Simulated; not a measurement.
# Ti2O2, PBE +U: a self-consistent calculation at fixed positions

Program: an electronic-structure code (development build), plane waves with its own PAW datasets. The cell is a known structure type with other elements put in, at an estimated volume. It was generated, and needn't be a real material.

## Input

Lengths are in Å, energies in eV and positions fractional. Keys for the starting density, mixing and convergence are left out.

```yaml
crystal:
  lattice:
    - [2.26456236, 2.26456236, 0.0]
    - [-2.26456236, 2.26456236, 0.0]
    - [0.0, 0.0, 4.52912472]
  atoms:
    - { symbol: Ti, position: [0.0, 0.0, 0.0], spin: 2.0 }
    - { symbol: Ti, position: [0.5, 0.5, 0.5], spin: 2.0 }
    - { symbol: O, position: [0.0, 0.0, 0.5] }
    - { symbol: O, position: [0.5, 0.5, 0.0] }
kpoints:
  mp_grid: { grid: [6, 6, 4], shift: [0.0, 0.0, 0.0] }
magnetization:
  spin_polarized: true
scf:
  occupations: { method: gaussian, width: 0.0515 }
hamiltonian:
  pseudopotentials: { kind: paw }
  xc: pbe
  hubbard:
    projectors: all-electron-ortho-atomic
    sites: [{ species: Ti, l: d, u_eff: 3.16 }]
basis:
  ecutwfc: 420
```

## Result

- Free energy: -6133.8842 eV per cell, -1533.4710 eV per atom (its zero depends on the PAW datasets)
- Energy extrapolated to zero smearing: -6133.8842 eV per cell
- Valence electrons: 36
- k-points at the start of the run: 76 (the crystal's symmetry wasn't imposed)
- Spin: collinear
- Total spin moment of the cell: about 0.0 μB

Electrons near each atom are the smooth valence density's integral over a sphere (radii in Å: Ti 1.40, O 0.95). The spheres may overlap, only waves up to 11 Å⁻¹ are summed, and the values aren't ionic charges. The spin moments are the program's own, from other spheres that don't overlap.

| Atom | Electrons | Spin moment, μB |
|---|---|---|
| Ti 1 | 10.93 | -1.35 |
| Ti 2 | 10.93 | 1.35 |
| O 3 | 5.72 | 0.00 |
| O 4 | 5.72 | 0.00 |

Long-wave Fourier components of the smooth valence density, as its integral over the cell times exp(-iG·r), in electrons:

| h k l | d, Å | Re | Im |
|---|---|---|---|
| 0 1 1 | 2.615 | 5.10 | 0.00 |
| 0 1 -1 | 2.615 | 4.94 | 0.00 |
| 1 0 1 | 2.615 | 4.96 | 0.00 |
| 1 0 -1 | 2.615 | 4.96 | 0.00 |
| 0 0 2 | 2.265 | 18.3 | 0.00 |
| 1 1 0 | 2.265 | 18.6 | 0.00 |
| 1 -1 0 | 2.265 | 18.6 | 0.00 |
| 0 2 0 | 1.601 | 11.2 | 0.00 |
| 1 1 2 | 1.601 | 11.3 | 0.00 |
| 1 1 -2 | 1.601 | 10.8 | 0.00 |
| 1 -1 2 | 1.601 | 10.8 | 0.00 |
| 1 -1 -2 | 1.601 | 11.3 | 0.00 |
| 2 0 0 | 1.601 | 10.9 | 0.00 |
| 0 1 3 | 1.366 | 2.03 | 0.00 |

This state isn't known to be the ground state.
